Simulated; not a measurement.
# Lu2Fe4O8, PBE +U: a self-consistent calculation at fixed positions

Program: an electronic-structure code (development build), plane waves with its own PAW datasets. The cell matches entry 9007824 of the Crystallography Open Database, at 1.018 times its volume per atom.

## Input

Lengths are in Å, energies in eV and positions fractional. Keys for the starting density, mixing and convergence are left out.

```yaml
crystal:
  lattice:
    - [1.73066511, -0.99919426, 16.95488431]
    - [-1.73066511, 0.99920432, 8.47744215]
    - [1.73066511, 2.99760291, 0.0]
  atoms:
    - { symbol: Lu, position: [0.0, 0.0, 0.0] }
    - { symbol: Lu, position: [0.5, 0.0, 0.5] }
    - { symbol: Fe, position: [0.21518, 0.21518, 0.0], spin: 4.0 }
    - { symbol: Fe, position: [0.71518, 0.21518, 0.5], spin: -4.0 }
    - { symbol: Fe, position: [0.28482, 0.78482, 0.5], spin: 4.0 }
    - { symbol: Fe, position: [0.78482, 0.78482, 0.0], spin: -4.0 }
    - { symbol: O, position: [0.1281, 0.1281, 0.0] }
    - { symbol: O, position: [0.6281, 0.1281, 0.5] }
    - { symbol: O, position: [0.3719, 0.8719, 0.5] }
    - { symbol: O, position: [0.8719, 0.8719, 0.0] }
    - { symbol: O, position: [0.2926, 0.2926, 0.0] }
    - { symbol: O, position: [0.7926, 0.2926, 0.5] }
    - { symbol: O, position: [0.2074, 0.7074, 0.5] }
    - { symbol: O, position: [0.7074, 0.7074, 0.0] }
kpoints:
  mp_grid: { grid: [3, 6, 5], shift: [0.0, 0.5, 0.5] }
magnetization:
  spin_polarized: true
scf:
  occupations: { method: fermi_dirac }
hamiltonian:
  pseudopotentials: { kind: paw }
  xc: pbe
  hubbard:
    projectors: all-electron-ortho-atomic
    sites: [{ species: Fe, l: d, u_eff: 2.03 }]
basis:
  ecutwfc: 420
```

## Result

- Free energy: -51930.7487 eV per cell, -3709.3392 eV per atom (its zero depends on the PAW datasets)
- Energy extrapolated to zero smearing: -51930.6801 eV per cell
- Valence electrons: 162
- k-points at the start of the run: 45 (the crystal's symmetry wasn't imposed)
- Spin: collinear
- Total spin moment of the cell: about 0.0 μB

Electrons near each atom are the smooth valence density's integral over a sphere (radii in Å: Lu 1.40, Fe 1.40, O 0.95). The spheres may overlap, only waves up to 11 Å⁻¹ are summed, and the values aren't ionic charges. The spin moments are the program's own, from other spheres that don't overlap.

| Atom | Electrons | Spin moment, μB |
|---|---|---|
| Lu 1 | 23.08 | 0.00 |
| Lu 2 | 23.08 | 0.00 |
| Fe 3 | 15.61 | 3.52 |
| Fe 4 | 15.61 | -3.52 |
| Fe 5 | 15.64 | 3.47 |
| Fe 6 | 15.64 | -3.47 |
| O 7 | 5.70 | 0.11 |
| O 8 | 5.70 | -0.11 |
| O 9 | 5.69 | 0.14 |
| O 10 | 5.69 | -0.14 |
| O 11 | 5.75 | 0.09 |
| O 12 | 5.75 | -0.09 |
| O 13 | 5.75 | 0.07 |
| O 14 | 5.75 | -0.07 |

Long-wave Fourier components of the smooth valence density, as its integral over the cell times exp(-iG·r), in electrons:

| h k l | d, Å | Re | Im |
|---|---|---|---|
| 2 1 0 | 8.477 | 9.50 | -0.02 |
| 4 2 0 | 4.239 | 30.2 | 0.00 |
| 1 0 -1 | 2.977 | 51.7 | 0.05 |
| 1 0 1 | 2.977 | 51.7 | 0.05 |
| 0 1 0 | 2.977 | 51.7 | 0.14 |
| 1 1 1 | 2.918 | -22.4 | 0.01 |
| 1 1 -1 | 2.918 | -22.4 | 0.01 |
| 2 0 0 | 2.918 | -22.4 | 0.02 |
| 6 3 0 | 2.826 | 71.7 | 0.00 |
| 3 1 -1 | 2.711 | 50.9 | -0.01 |
| 3 1 1 | 2.711 | 50.9 | -0.01 |
| 2 2 0 | 2.711 | 51.0 | -0.13 |
| 3 2 1 | 2.583 | 41.8 | 0.03 |
| 4 1 0 | 2.583 | 41.8 | 0.05 |

This state isn't known to be the ground state.
